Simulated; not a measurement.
# Te, a composed functional: a self-consistent calculation at fixed positions

Program: an electronic-structure code (development build), plane waves with its own PAW datasets. The system is an isolated atom, molecule or cluster in a periodic box.

## Input

Lengths are in Å, energies in eV and positions fractional. Keys for the starting density, mixing and convergence are left out.

```yaml
crystal:
  lattice:
    - [10.487693, 0.0, 0.0]
    - [0.0, 10.126763, 0.0]
    - [0.0, 0.0, 9.047138]
  atoms:
    - { symbol: Te, position: [0.630603, 0.591745, 0.353041] }
kpoints:
  mp_grid: { grid: [1, 1, 1], shift: [0.0, 0.0, 0.0] }
magnetization:
  spin_polarized: false
scf:
  occupations: { method: fermi_dirac }
  lower_state_search: "off"
hamiltonian:
  pseudopotentials: { kind: paw }
  xc: { exchange: { rpbe: 0.42, slater: 0.58 }, correlation: lda }
basis:
  ecutwfc: 420
```

## Result

- Free energy: -6917.3499 eV per cell, -6917.3499 eV per atom (its zero depends on the PAW datasets)
- Energy extrapolated to zero smearing: -6917.1589 eV per cell
- Valence electrons: 16
- k-points at the start of the run: 1
- Spin: not polarised

Electrons near each atom are the smooth valence density's integral over a sphere (radii in Å: Te 1.40). The spheres may overlap, only waves up to 11 Å⁻¹ are summed, and the values aren't ionic charges.

| Atom | Electrons |
|---|---|
| Te 1 | 13.82 |

Long-wave Fourier components of the smooth valence density, as its integral over the cell times exp(-iG·r), in electrons:

| h k l | d, Å | Re | Im |
|---|---|---|---|
| 1 0 0 | 10.488 | -10.3 | 11.1 |
| 0 1 0 | 10.127 | -12.6 | 8.22 |
| 0 0 1 | 9.047 | -8.97 | -11.9 |
| 1 1 0 | 7.285 | 2.47 | -14.1 |
| 1 -1 0 | 7.285 | 13.9 | -3.46 |
| 1 0 1 | 6.850 | 14.0 | 1.45 |
| 1 0 -1 | 6.850 | -2.43 | -13.9 |
| 0 1 1 | 6.747 | 13.2 | 4.78 |
| 0 1 -1 | 6.747 | 1.00 | -14.0 |
| 1 1 1 | 5.674 | -11.9 | 6.10 |
| 1 1 -1 | 5.674 | 9.12 | 9.80 |
| 1 -1 1 | 5.674 | -10.4 | -8.41 |
| 1 -1 -1 | 5.674 | -5.25 | 12.3 |
| 2 0 0 | 5.244 | -0.92 | -13.0 |

This state isn't known to be the ground state.
